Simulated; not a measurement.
# F6Br2Co4, a composed functional: a self-consistent calculation at fixed positions

Program: an electronic-structure code (development build), plane waves with its own PAW datasets. The cell is a known structure type with other elements put in, at an estimated volume. It was generated, and needn't be a real material.

## Input

Lengths are in Å, energies in eV and positions fractional. Keys for the starting density, mixing and convergence are left out.

```yaml
crystal:
  lattice:
    - [0.0, 3.79611006, 0.0]
    - [5.86308432, -1.89805503, 0.0]
    - [0.0, 0.0, -8.1115696]
  atoms:
    - { symbol: F, position: [0.2085, 0.417, 0.462] }
    - { symbol: F, position: [0.7915, 0.583, 0.962] }
    - { symbol: F, position: [0.2085, 0.417, 0.038] }
    - { symbol: F, position: [0.7915, 0.583, 0.538] }
    - { symbol: Br, position: [0.0167, 0.0334, 0.75] }
    - { symbol: Br, position: [0.9833, 0.9666, 0.25] }
    - { symbol: F, position: [0.2887, 0.5774, 0.75] }
    - { symbol: F, position: [0.7113, 0.4226, 0.25] }
    - { symbol: Co, position: [0.362, 0.724, 0.5641] }
    - { symbol: Co, position: [0.638, 0.276, 0.0641] }
    - { symbol: Co, position: [0.362, 0.724, 0.9359] }
    - { symbol: Co, position: [0.638, 0.276, 0.4359] }
kpoints:
  mp_grid: { grid: [5, 3, 3], shift: [0.0, 0.0, 0.0] }
magnetization:
  spin_polarized: false
scf:
  occupations: { method: fermi_dirac }
  lower_state_search: "off"
hamiltonian:
  pseudopotentials: { kind: paw }
  xc:
    exchange: { pbe: { weight: 1.0, kappa: 1.184, mu: 0.2029 } }
    correlation: pbe
basis:
  ecutwfc: 420
```

## Result

- Free energy: -30882.9565 eV per cell, -2573.5797 eV per atom (its zero depends on the PAW datasets)
- Energy extrapolated to zero smearing: -30882.6595 eV per cell
- Valence electrons: 124
- k-points at the start of the run: 16
- Spin: not polarised

Electrons near each atom are the smooth valence density's integral over a sphere (radii in Å: F 0.96, Br 1.40, Co 1.39). The spheres may overlap, only waves up to 11 Å⁻¹ are summed, and the values aren't ionic charges.

| Atom | Electrons |
|---|---|
| F 1 | 6.70 |
| F 2 | 6.70 |
| F 3 | 6.70 |
| F 4 | 6.70 |
| Br 5 | 5.96 |
| Br 6 | 5.96 |
| F 7 | 6.82 |
| F 8 | 6.82 |
| Co 9 | 16.80 |
| Co 10 | 16.80 |
| Co 11 | 16.80 |
| Co 12 | 16.80 |

Long-wave Fourier components of the smooth valence density, as its integral over the cell times exp(-iG·r), in electrons:

| h k l | d, Å | Re | Im |
|---|---|---|---|
| 0 1 0 | 5.863 | -33.6 | 0.00 |
| 0 1 1 | 4.752 | -29.6 | 0.00 |
| 0 1 -1 | 4.752 | 29.6 | 0.00 |
| 0 0 2 | 4.056 | 39.7 | 0.00 |
| 1 0 0 | 3.612 | -24.0 | 0.00 |
| 1 -1 0 | 3.612 | -24.0 | 0.00 |
| 0 1 2 | 3.336 | -20.0 | 0.00 |
| 0 1 -2 | 3.336 | -20.0 | 0.00 |
| 1 0 1 | 3.299 | 22.1 | 0.00 |
| 1 0 -1 | 3.299 | -22.1 | 0.00 |
| 1 -1 1 | 3.299 | -22.1 | 0.00 |
| 1 -1 -1 | 3.299 | 22.1 | 0.00 |
| 0 2 0 | 2.932 | -24.8 | 0.00 |
| 0 2 1 | 2.757 | 20.6 | 0.00 |

This state isn't known to be the ground state.
